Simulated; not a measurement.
# Yb3CeCd2Sb4, PBE: a self-consistent calculation at fixed positions

Program: an electronic-structure code (development build), plane waves with its own PAW datasets. The cell is a crystal's, with a point defect. It was generated, and needn't be a real material.

## Input

Lengths are in Å, energies in eV and positions fractional. Keys for the starting density, mixing and convergence are left out.

```yaml
crystal:
  lattice:
    - [4.654853, 0.02939, -0.011882]
    - [2.272006, -8.840382, 0.031058]
    - [0.018468, 0.030495, -7.26057]
  atoms:
    - { symbol: Yb, position: [0.332222, 0.396876, 0.491372] }
    - { symbol: Yb, position: [0.71031, 0.589161, 0.994933] }
    - { symbol: Yb, position: [0.402554, 0.071012, 0.803833] }
    - { symbol: Ce, position: [0.524719, 0.984473, 0.302978] }
    - { symbol: Cd, position: [0.061992, 0.803916, 0.584902] }
    - { symbol: Cd, position: [0.922673, 0.197967, 0.130483] }
    - { symbol: Sb, position: [0.062017, 0.834316, 0.961611] }
    - { symbol: Sb, position: [0.950096, 0.142572, 0.485847] }
    - { symbol: Sb, position: [0.345969, 0.32862, 0.966981] }
    - { symbol: Sb, position: [0.611977, 0.676165, 0.475938] }
kpoints:
  mp_grid: { grid: [4, 2, 3], shift: [0.0, 0.0, 0.0] }
magnetization:
  spin_polarized: false
scf:
  occupations: { method: gaussian, width: 0.1449 }
  lower_state_search: "off"
hamiltonian:
  pseudopotentials: { kind: paw }
  xc: pbe
basis:
  ecutwfc: 420
```

## Result

- Free energy: -90412.0717 eV per cell, -9041.2072 eV per atom (its zero depends on the PAW datasets)
- Energy extrapolated to zero smearing: -90411.9993 eV per cell
- Valence electrons: 184
- k-points at the start of the run: 14
- Spin: not polarised

Electrons near each atom are the smooth valence density's integral over a sphere (radii in Å: Yb 1.40, Ce 1.40, Cd 1.40, Sb 1.40). The spheres may overlap, only waves up to 11 Å⁻¹ are summed, and the values aren't ionic charges.

| Atom | Electrons |
|---|---|
| Yb 1 | 21.97 |
| Yb 2 | 21.96 |
| Yb 3 | 22.18 |
| Ce 4 | 9.40 |
| Cd 5 | 18.89 |
| Cd 6 | 18.89 |
| Sb 7 | 13.19 |
| Sb 8 | 13.34 |
| Sb 9 | 13.31 |
| Sb 10 | 13.26 |

Long-wave Fourier components of the smooth valence density, as its integral over the cell times exp(-iG·r), in electrons:

| h k l | d, Å | Re | Im |
|---|---|---|---|
| 0 1 0 | 8.854 | 9.04 | -9.09 |
| 0 0 1 | 7.260 | 0.38 | 9.63 |
| 0 1 -1 | 5.637 | 11.0 | -16.0 |
| 0 1 1 | 5.591 | -12.4 | 2.49 |
| 1 0 0 | 4.516 | -2.08 | -9.73 |
| 1 1 0 | 4.488 | -1.78 | -1.36 |
| 0 2 0 | 4.427 | -13.8 | -13.2 |
| 1 0 1 | 3.846 | 22.3 | 8.24 |
| 1 0 -1 | 3.822 | -21.7 | 26.8 |
| 1 1 1 | 3.822 | -25.7 | -36.3 |
| 1 1 -1 | 3.813 | 3.03 | -8.97 |
| 0 2 -1 | 3.794 | 6.41 | -24.5 |
| 0 2 1 | 3.766 | 2.96 | -11.4 |
| 1 -1 0 | 3.678 | 36.9 | -17.7 |

This state isn't known to be the ground state.
